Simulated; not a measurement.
# BaAg2Bi2, r2SCAN0: a self-consistent calculation at fixed positions

Program: an electronic-structure code (development build), plane waves with its own PAW datasets. The cell is a known structure type with other elements put in, then strained and with its atoms displaced. It was generated, and needn't be a real material.

## Input

Lengths are in Å, energies in eV and positions fractional. Keys for the starting density, mixing and convergence are left out.

```yaml
crystal:
  lattice:
    - [-0.014711, 5.028006, -0.000147]
    - [5.060886, -0.014711, 0.014407]
    - [2.50609, 2.506822, -5.909145]
  atoms:
    - { symbol: Ba, position: [0.001266, 0.997384, 0.005813] }
    - { symbol: Ag, position: [0.749869, 0.23109, 0.524782] }
    - { symbol: Ag, position: [0.264015, 0.741462, 0.488219] }
    - { symbol: Bi, position: [0.39221, 0.36255, 0.250696] }
    - { symbol: Bi, position: [0.629756, 0.635143, 0.753169] }
kpoints:
  mp_grid: { grid: [2, 2, 2], shift: [0, 0, 0] }
magnetization:
  spin_polarized: false
scf:
  occupations: { method: fermi_dirac, width: 0.0551 }
hamiltonian:
  pseudopotentials: { kind: paw }
  xc: r2scan0
basis:
  ecutwfc: 500
```

## Result

The hybrid ran on the mesh above. Its free energy and density were then corrected to a 4×4×3 mesh, by adding the change that an r2SCAN run showed between the two meshes.

- Free energy: -45990.9015 eV per cell, -9198.1803 eV per atom (its zero depends on the PAW datasets)
- Valence electrons: 78
- k-points at the start of the run: 8
- Spin: not polarised

Electrons near each atom are the smooth valence density's integral over a sphere (radii in Å: Ba 1.40, Ag 1.40, Bi 1.40). The spheres may overlap, only waves up to 11 Å⁻¹ are summed, and the values aren't ionic charges.

| Atom | Electrons |
|---|---|
| Ba 1 | 7.29 |
| Ag 2 | 18.05 |
| Ag 3 | 18.04 |
| Bi 4 | 12.96 |
| Bi 5 | 12.97 |

Long-wave Fourier components of the smooth valence density, as its integral over the cell times exp(-iG·r), in electrons:

| h k l | d, Å | Re | Im |
|---|---|---|---|
| 0 0 1 | 5.916 | -26.4 | 1.11 |
| 0 1 0 | 4.663 | -7.80 | 0.08 |
| 0 1 1 | 4.643 | -8.56 | 0.08 |
| 1 0 1 | 4.628 | -11.6 | 1.18 |
| 1 0 0 | 4.627 | -11.9 | 1.15 |
| 1 -1 0 | 3.577 | -5.15 | 2.15 |
| 1 1 1 | 3.557 | -5.35 | -1.55 |
| 0 1 -1 | 3.120 | 12.3 | -0.06 |
| 1 0 2 | 3.103 | 20.2 | -2.00 |
| 1 0 -1 | 3.103 | 18.8 | -0.54 |
| 0 1 2 | 3.102 | 9.10 | -0.40 |
| 1 -1 1 | 3.067 | 27.1 | -4.43 |
| 1 -1 -1 | 3.056 | 30.8 | -2.35 |
| 1 1 0 | 3.054 | 28.6 | 1.16 |

This state isn't known to be the ground state.
